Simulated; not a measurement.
# C7Se8, PBE: a self-consistent calculation at fixed positions

Program: an electronic-structure code (development build), plane waves with its own PAW datasets. The cell is a crystal's, with a point defect. It was generated, and needn't be a real material.

## Input

Lengths are in Å, energies in eV and positions fractional. Keys for the starting density, mixing and convergence are left out.

```yaml
crystal:
  lattice:
    - [5.179865, 3.006498, -0.026152]
    - [-3.422602, 5.959924, -0.009152]
    - [3.427957, -0.005541, 5.598068]
  atoms:
    - { symbol: C, position: [0.988881, 0.011792, 0.014998] }
    - { symbol: C, position: [0.012275, 0.501472, 0.988673] }
    - { symbol: C, position: [0.507565, 0.750693, 0.00997] }
    - { symbol: C, position: [0.240378, 0.367535, 0.502244] }
    - { symbol: C, position: [0.22223, 0.87125, 0.496333] }
    - { symbol: C, position: [0.748364, 0.12764, 0.513958] }
    - { symbol: C, position: [0.748556, 0.617732, 0.484284] }
    - { symbol: Se, position: [0.043843, 0.310681, 0.249832] }
    - { symbol: Se, position: [0.036809, 0.813949, 0.254355] }
    - { symbol: Se, position: [0.519336, 0.077916, 0.264893] }
    - { symbol: Se, position: [0.548618, 0.549922, 0.249935] }
    - { symbol: Se, position: [0.47565, 0.424636, 0.746887] }
    - { symbol: Se, position: [0.456465, 0.944567, 0.754383] }
    - { symbol: Se, position: [0.971883, 0.19128, 0.760232] }
    - { symbol: Se, position: [0.958988, 0.689022, 0.771971] }
kpoints:
  mp_grid: { grid: [4, 3, 3], shift: [0.5, 0.0, 0.5] }
magnetization:
  spin_polarized: false
scf:
  occupations: { method: fermi_dirac }
  lower_state_search: "off"
hamiltonian:
  pseudopotentials: { kind: paw }
  xc: pbe
basis:
  ecutwfc: 420
```

## Result

- Free energy: -45478.2902 eV per cell, -3031.8860 eV per atom (its zero depends on the PAW datasets)
- Energy extrapolated to zero smearing: -45478.1756 eV per cell
- Valence electrons: 156
- k-points at the start of the run: 18
- Spin: not polarised

Electrons near each atom are the smooth valence density's integral over a sphere (radii in Å: C 1.06, Se 1.40). The spheres may overlap, only waves up to 11 Å⁻¹ are summed, and the values aren't ionic charges.

| Atom | Electrons |
|---|---|
| C 1 | 3.25 |
| C 2 | 3.27 |
| C 3 | 3.18 |
| C 4 | 3.27 |
| C 5 | 3.23 |
| C 6 | 3.24 |
| C 7 | 3.22 |
| Se 8 | 14.82 |
| Se 9 | 14.85 |
| Se 10 | 14.79 |
| Se 11 | 14.79 |
| Se 12 | 14.78 |
| Se 13 | 14.74 |
| Se 14 | 14.85 |
| Se 15 | 14.82 |

Long-wave Fourier components of the smooth valence density, as its integral over the cell times exp(-iG·r), in electrons:

| h k l | d, Å | Re | Im |
|---|---|---|---|
| 0 1 0 | 6.566 | -0.27 | -1.14 |
| 0 0 1 | 5.609 | -2.07 | -0.43 |
| 1 0 0 | 5.302 | 3.73 | -0.80 |
| 1 0 1 | 5.264 | 4.96 | 0.64 |
| 0 1 -1 | 5.067 | -1.08 | 3.47 |
| 1 1 0 | 4.443 | -1.23 | -3.26 |
| 1 -1 1 | 4.413 | -1.19 | 1.63 |
| 1 -1 0 | 3.867 | 2.06 | -4.32 |
| 1 1 1 | 3.857 | -0.61 | -4.05 |
| 0 1 1 | 3.753 | -0.84 | 4.90 |
| 0 2 -1 | 3.288 | 1.82 | -0.79 |
| 0 2 0 | 3.283 | 0.42 | 0.55 |
| 1 1 -1 | 3.200 | -0.81 | -1.94 |
| 1 0 -1 | 3.184 | 5.56 | 0.47 |

This state isn't known to be the ground state.
